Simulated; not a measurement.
# Pt4Na2, BLYP with spin-orbit coupling: a self-consistent calculation at fixed positions

Program: an electronic-structure code (development build), plane waves with its own PAW datasets. The cell matches entry 2020042 of the Crystallography Open Database, at 0.979 times its volume per atom.

## Input

Lengths are in Å, energies in eV and positions fractional. Keys for the starting density, mixing and convergence are left out.

```yaml
crystal:
  lattice:
    - [0.0, 3.714489, 3.714489]
    - [3.714489, 0.0, 3.714489]
    - [3.714489, 3.714489, 0.0]
  atoms:
    - { symbol: Pt, position: [0.5, 0.5, 0.5] }
    - { symbol: Pt, position: [0.0, 0.5, 0.5] }
    - { symbol: Pt, position: [0.5, 0.5, 0.0] }
    - { symbol: Pt, position: [0.5, 0.0, 0.5] }
    - { symbol: Na, position: [0.125, 0.125, 0.125] }
    - { symbol: Na, position: [0.875, 0.875, 0.875] }
kpoints:
  mp_grid: { grid: [4, 4, 4], shift: [0.0, 0.0, 0.0] }
magnetization:
  noncollinear: true
  spin_orbit: true
scf:
  occupations: { method: fermi_dirac }
hamiltonian:
  pseudopotentials: { kind: paw_fr }
  xc: blyp
basis:
  ecutwfc: 420
```

## Result

- Free energy: -53317.7621 eV per cell, -8886.2937 eV per atom (its zero depends on the PAW datasets)
- Energy extrapolated to zero smearing: -53317.6968 eV per cell
- Valence electrons: 90
- k-points at the start of the run: 8
- Spin: spinor wavefunctions, with every site's spin moment under 0.01 μB

Electrons near each atom are the smooth valence density's integral over a sphere (radii in Å: Pt 1.40, Na 1.40). The spheres may overlap, only waves up to 11 Å⁻¹ are summed, and the values aren't ionic charges.

| Atom | Electrons |
|---|---|
| Pt 1 | 17.17 |
| Pt 2 | 17.17 |
| Pt 3 | 17.17 |
| Pt 4 | 17.17 |
| Na 5 | 8.42 |
| Na 6 | 8.42 |

Long-wave Fourier components of the smooth valence density, as its integral over the cell times exp(-iG·r), in electrons:

| h k l | d, Å | Re | Im |
|---|---|---|---|
| 0 1 0 | 4.289 | -17.1 | 0.00 |
| 1 0 0 | 4.289 | -17.1 | 0.00 |
| 1 1 1 | 4.289 | 17.1 | 0.00 |
| 0 0 1 | 4.289 | -17.1 | 0.00 |
| 1 -1 0 | 2.627 | 12.3 | 0.00 |
| 1 2 1 | 2.627 | -12.3 | 0.00 |
| 2 1 1 | 2.627 | -12.3 | 0.00 |
| 0 1 -1 | 2.627 | 12.3 | 0.00 |
| 1 0 -1 | 2.627 | 12.3 | 0.00 |
| 1 1 2 | 2.627 | -12.3 | 0.00 |
| 0 2 1 | 2.240 | -23.5 | 0.00 |
| 1 2 0 | 2.240 | -23.5 | 0.00 |
| 1 -1 1 | 2.240 | 23.5 | 0.00 |
| 1 -1 -1 | 2.240 | 23.5 | 0.00 |

This state isn't known to be the ground state.
